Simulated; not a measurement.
# B4Ru2, LDA: a self-consistent calculation at fixed positions

Program: an electronic-structure code (development build), plane waves with its own PAW datasets. The cell matches entry 1510818 of the Crystallography Open Database, at 1.030 times its volume per atom.

## Input

Lengths are in Å, energies in eV and positions fractional. Keys for the starting density, mixing and convergence are left out.

```yaml
crystal:
  lattice:
    - [4.6907654, 0.0, 0.0]
    - [0.0, 2.89322774, 0.0]
    - [0.0, 0.0, 4.08485383]
  atoms:
    - { symbol: B, position: [0.059, 0.25, 0.639] }
    - { symbol: B, position: [0.441, 0.25, 0.639] }
    - { symbol: B, position: [0.559, 0.75, 0.361] }
    - { symbol: B, position: [0.941, 0.75, 0.361] }
    - { symbol: Ru, position: [0.25, 0.25, 0.1508], spin: 2, spin_axis: [0.99622, -0.07718, 0.0399] }
    - { symbol: Ru, position: [0.75, 0.75, 0.8492], spin: 2, spin_axis: [-0.58486, 0.74921, 0.31083] }
kpoints:
  mp_grid: { grid: [4, 6, 5], shift: [0.5, 0.5, 0.0] }
magnetization:
  noncollinear: true
  spin_orbit: false
scf:
  occupations: { method: fermi_dirac }
hamiltonian:
  pseudopotentials: { kind: paw }
  xc: lda
basis:
  ecutwfc: 420
```

## Result

- Free energy: -12117.3087 eV per cell, -2019.5515 eV per atom (its zero depends on the PAW datasets)
- Energy extrapolated to zero smearing: -12117.2835 eV per cell
- Valence electrons: 44
- k-points at the start of the run: 18
- Spin: spinor wavefunctions, with every site's spin moment under 0.01 μB

Electrons near each atom are the smooth valence density's integral over a sphere (radii in Å: B 1.15, Ru 1.40). The spheres may overlap, only waves up to 11 Å⁻¹ are summed, and the values aren't ionic charges.

| Atom | Electrons |
|---|---|
| B 1 | 3.23 |
| B 2 | 3.23 |
| B 3 | 3.23 |
| B 4 | 3.23 |
| Ru 5 | 15.67 |
| Ru 6 | 15.67 |

Long-wave Fourier components of the smooth valence density, as its integral over the cell times exp(-iG·r), in electrons:

| h k l | d, Å | Re | Im |
|---|---|---|---|
| 0 0 1 | 4.085 | 8.97 | 0.00 |
| 1 0 1 | 3.080 | -14.4 | 0.00 |
| 1 0 -1 | 3.080 | 14.4 | 0.00 |
| 1 1 0 | 2.462 | -16.9 | 0.00 |
| 1 -1 0 | 2.462 | 16.9 | 0.00 |
| 0 1 1 | 2.361 | -9.42 | 0.00 |
| 0 1 -1 | 2.361 | 9.42 | 0.00 |
| 2 0 0 | 2.345 | -12.2 | 0.00 |
| 1 1 1 | 2.109 | -6.64 | 0.00 |
| 1 1 -1 | 2.109 | -6.64 | 0.00 |
| 1 -1 1 | 2.109 | 6.64 | 0.00 |
| 1 -1 -1 | 2.109 | 6.64 | 0.00 |
| 0 0 2 | 2.042 | -4.39 | 0.00 |
| 2 0 1 | 2.034 | -7.81 | 0.00 |

This state isn't known to be the ground state.
